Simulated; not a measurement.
# SnSe2, r2SCAN: a self-consistent calculation at fixed positions

Program: an electronic-structure code (development build), plane waves with its own PAW datasets. The cell is a crystal's, with a point defect. It was generated, and needn't be a real material.

## Input

Lengths are in Å, energies in eV and positions fractional. Keys for the starting density, mixing and convergence are left out.

```yaml
crystal:
  lattice:
    - [2.114491, 3.46984, -0.032657]
    - [-2.051178, 3.433286, -0.033292]
    - [0.001034, -0.062076, 6.665639]
  atoms:
    - { symbol: Sn, position: [0.995448, 0.007974, 0.001655] }
    - { symbol: Se, position: [0.317924, 0.346979, 0.245212] }
    - { symbol: Se, position: [0.659454, 0.669285, 0.757378] }
kpoints:
  mp_grid: { grid: [5, 5, 3], shift: [0.0, 0.5, 0.0] }
magnetization:
  spin_polarized: false
scf:
  occupations: { method: fermi_dirac }
  lower_state_search: "off"
hamiltonian:
  pseudopotentials: { kind: paw }
  xc: r2scan
basis:
  ecutwfc: 500
```

## Result

- Free energy: -16995.8254 eV per cell, -5665.2751 eV per atom (its zero depends on the PAW datasets)
- Energy extrapolated to zero smearing: -16995.8237 eV per cell
- Valence electrons: 46
- k-points at the start of the run: 38
- Spin: not polarised

Electrons near each atom are the smooth valence density's integral over a sphere (radii in Å: Sn 1.40, Se 1.40). The spheres may overlap, only waves up to 11 Å⁻¹ are summed, and the values aren't ionic charges.

| Atom | Electrons |
|---|---|
| Sn 1 | 11.94 |
| Se 2 | 14.85 |
| Se 3 | 14.85 |

Long-wave Fourier components of the smooth valence density, as its integral over the cell times exp(-iG·r), in electrons:

| h k l | d, Å | Re | Im |
|---|---|---|---|
| 0 0 1 | 6.665 | 13.2 | -0.14 |
| 1 0 0 | 3.595 | -2.26 | -0.55 |
| 0 1 0 | 3.538 | -3.55 | 0.19 |
| 1 1 0 | 3.451 | -2.68 | -0.42 |
| 0 0 2 | 3.332 | -14.2 | 0.19 |
| 1 0 -1 | 3.176 | 27.7 | 1.86 |
| 1 0 1 | 3.152 | -11.7 | -1.12 |
| 0 1 -1 | 3.138 | 26.8 | -1.13 |
| 0 1 1 | 3.112 | -11.0 | 0.65 |
| 1 1 -1 | 3.088 | -11.4 | -0.65 |
| 1 1 1 | 3.041 | 26.8 | -0.03 |
| 1 0 -2 | 2.455 | 16.9 | 1.22 |
| 0 1 -2 | 2.438 | 17.7 | -0.58 |
| 1 0 2 | 2.433 | 14.1 | 0.46 |

This state isn't known to be the ground state.
